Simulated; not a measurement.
# Pt4Os, PBE: a self-consistent calculation at fixed positions

Program: an electronic-structure code (development build), plane waves with its own PAW datasets. The cell is a crystal's, with a point defect. It was generated, and needn't be a real material.

## Input

Lengths are in Å, energies in eV and positions fractional. Keys for the starting density, mixing and convergence are left out.

```yaml
crystal:
  lattice:
    - [5.159379, 0.00905, 0.035859]
    - [-2.571852, 4.501934, -0.017275]
    - [0.028995, 0.000611, 4.171471]
  atoms:
    - { symbol: Pt, position: [0.515668, 0.522739, 0.409696] }
    - { symbol: Pt, position: [0.015057, 0.542052, 0.53458] }
    - { symbol: Pt, position: [0.346228, 0.660159, 0.93504] }
    - { symbol: Pt, position: [0.628834, 0.291983, 0.059803] }
    - { symbol: Os, position: [0.892688, 0.907031, 0.052159] }
kpoints:
  mp_grid: { grid: [4, 4, 4], shift: [0.0, 0.5, 0.5] }
magnetization:
  spin_polarized: false
scf:
  occupations: { method: fermi_dirac }
  lower_state_search: "off"
hamiltonian:
  pseudopotentials: { kind: paw }
  xc: pbe
basis:
  ecutwfc: 420
```

## Result

- Free energy: -61468.6362 eV per cell, -12293.7272 eV per atom (its zero depends on the PAW datasets)
- Energy extrapolated to zero smearing: -61468.5087 eV per cell
- Valence electrons: 88
- k-points at the start of the run: 32
- Spin: not polarised

Electrons near each atom are the smooth valence density's integral over a sphere (radii in Å: Pt 1.40, Os 1.40). The spheres may overlap, only waves up to 11 Å⁻¹ are summed, and the values aren't ionic charges.

| Atom | Electrons |
|---|---|
| Pt 1 | 17.71 |
| Pt 2 | 17.20 |
| Pt 3 | 17.39 |
| Pt 4 | 17.33 |
| Os 5 | 14.52 |

Long-wave Fourier components of the smooth valence density, as its integral over the cell times exp(-iG·r), in electrons:

| h k l | d, Å | Re | Im |
|---|---|---|---|
| 0 1 0 | 4.506 | -28.7 | 10.8 |
| 1 0 0 | 4.484 | -8.27 | 6.32 |
| 1 -1 0 | 4.471 | -0.64 | 0.27 |
| 0 0 1 | 4.171 | 11.4 | -7.74 |
| 1 0 1 | 3.073 | 1.62 | 11.0 |
| 1 -1 1 | 3.068 | -5.75 | -8.12 |
| 0 1 1 | 3.062 | 12.8 | -0.84 |
| 0 1 -1 | 3.061 | 24.3 | -0.49 |
| 1 0 -1 | 3.036 | -16.6 | -1.59 |
| 1 -1 -1 | 3.032 | 7.24 | 13.4 |
| 1 1 0 | 2.600 | 20.0 | 12.4 |
| 1 -2 0 | 2.592 | 24.0 | -5.58 |
| 2 -1 0 | 2.579 | 5.00 | 5.25 |
| 0 2 0 | 2.253 | 6.45 | -3.18 |

This state isn't known to be the ground state.
